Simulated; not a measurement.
# Ti3Si6, a composed functional: a self-consistent calculation at fixed positions

Program: an electronic-structure code (development build), plane waves with its own PAW datasets. The cell is a known structure type with other elements put in, at an estimated volume. It was generated, and needn't be a real material.

## Input

Lengths are in Å, energies in eV and positions fractional. Keys for the starting density, mixing and convergence are left out.

```yaml
crystal:
  lattice:
    - [2.36339989, 4.09352842, 0.0]
    - [-2.36339989, 4.09352842, 0.0]
    - [0.0, 0.0, 6.49528598]
  atoms:
    - { symbol: Ti, position: [0.5, 0.5, 0.5] }
    - { symbol: Ti, position: [0.5, 0.0, 0.83333] }
    - { symbol: Ti, position: [0.0, 0.5, 0.16667] }
    - { symbol: Si, position: [0.15926, 0.15926, 0.5] }
    - { symbol: Si, position: [0.84074, 0.31852, 0.83333] }
    - { symbol: Si, position: [0.68148, 0.15926, 0.16667] }
    - { symbol: Si, position: [0.84074, 0.84074, 0.5] }
    - { symbol: Si, position: [0.15926, 0.68148, 0.83333] }
    - { symbol: Si, position: [0.31852, 0.84074, 0.16667] }
kpoints:
  mp_grid: { grid: [5, 5, 3], shift: [0.0, 0.0, 0.0] }
magnetization:
  spin_polarized: false
scf:
  occupations: { method: fermi_dirac }
  lower_state_search: "off"
hamiltonian:
  pseudopotentials: { kind: paw }
  xc:
    exchange: { pbe: { weight: 1.0, kappa: 1.151, mu: 0.109 } }
    correlation: pbe
basis:
  ecutwfc: 420
```

## Result

- Free energy: -11108.2055 eV per cell, -1234.2451 eV per atom (its zero depends on the PAW datasets)
- Energy extrapolated to zero smearing: -11108.1396 eV per cell
- Valence electrons: 60
- k-points at the start of the run: 10
- Spin: not polarised

Electrons near each atom are the smooth valence density's integral over a sphere (radii in Å: Ti 1.40, Si 1.40). The spheres may overlap, only waves up to 11 Å⁻¹ are summed, and the values aren't ionic charges.

| Atom | Electrons |
|---|---|
| Ti 1 | 11.24 |
| Ti 2 | 11.24 |
| Ti 3 | 11.24 |
| Si 4 | 3.60 |
| Si 5 | 3.60 |
| Si 6 | 3.60 |
| Si 7 | 3.60 |
| Si 8 | 3.60 |
| Si 9 | 3.60 |

Long-wave Fourier components of the smooth valence density, as its integral over the cell times exp(-iG·r), in electrons:

| h k l | d, Å | Re | Im |
|---|---|---|---|
| 0 1 0 | 4.093 | -6.32 | 0.00 |
| 1 0 0 | 4.093 | -6.32 | 0.00 |
| 1 1 0 | 4.093 | -6.32 | 0.00 |
| 0 1 1 | 3.463 | 6.71 | 11.6 |
| 0 1 -1 | 3.463 | 6.71 | -11.6 |
| 1 0 1 | 3.463 | 6.71 | -11.6 |
| 1 0 -1 | 3.463 | 6.71 | 11.6 |
| 1 1 1 | 3.463 | -13.4 | 0.00 |
| 1 1 -1 | 3.463 | -13.4 | 0.00 |
| 0 1 2 | 2.544 | -5.74 | 9.95 |
| 0 1 -2 | 2.544 | -5.74 | -9.95 |
| 1 0 2 | 2.544 | -5.74 | -9.95 |
| 1 0 -2 | 2.544 | -5.74 | 9.95 |
| 1 1 2 | 2.544 | 11.5 | 0.00 |

This state isn't known to be the ground state.
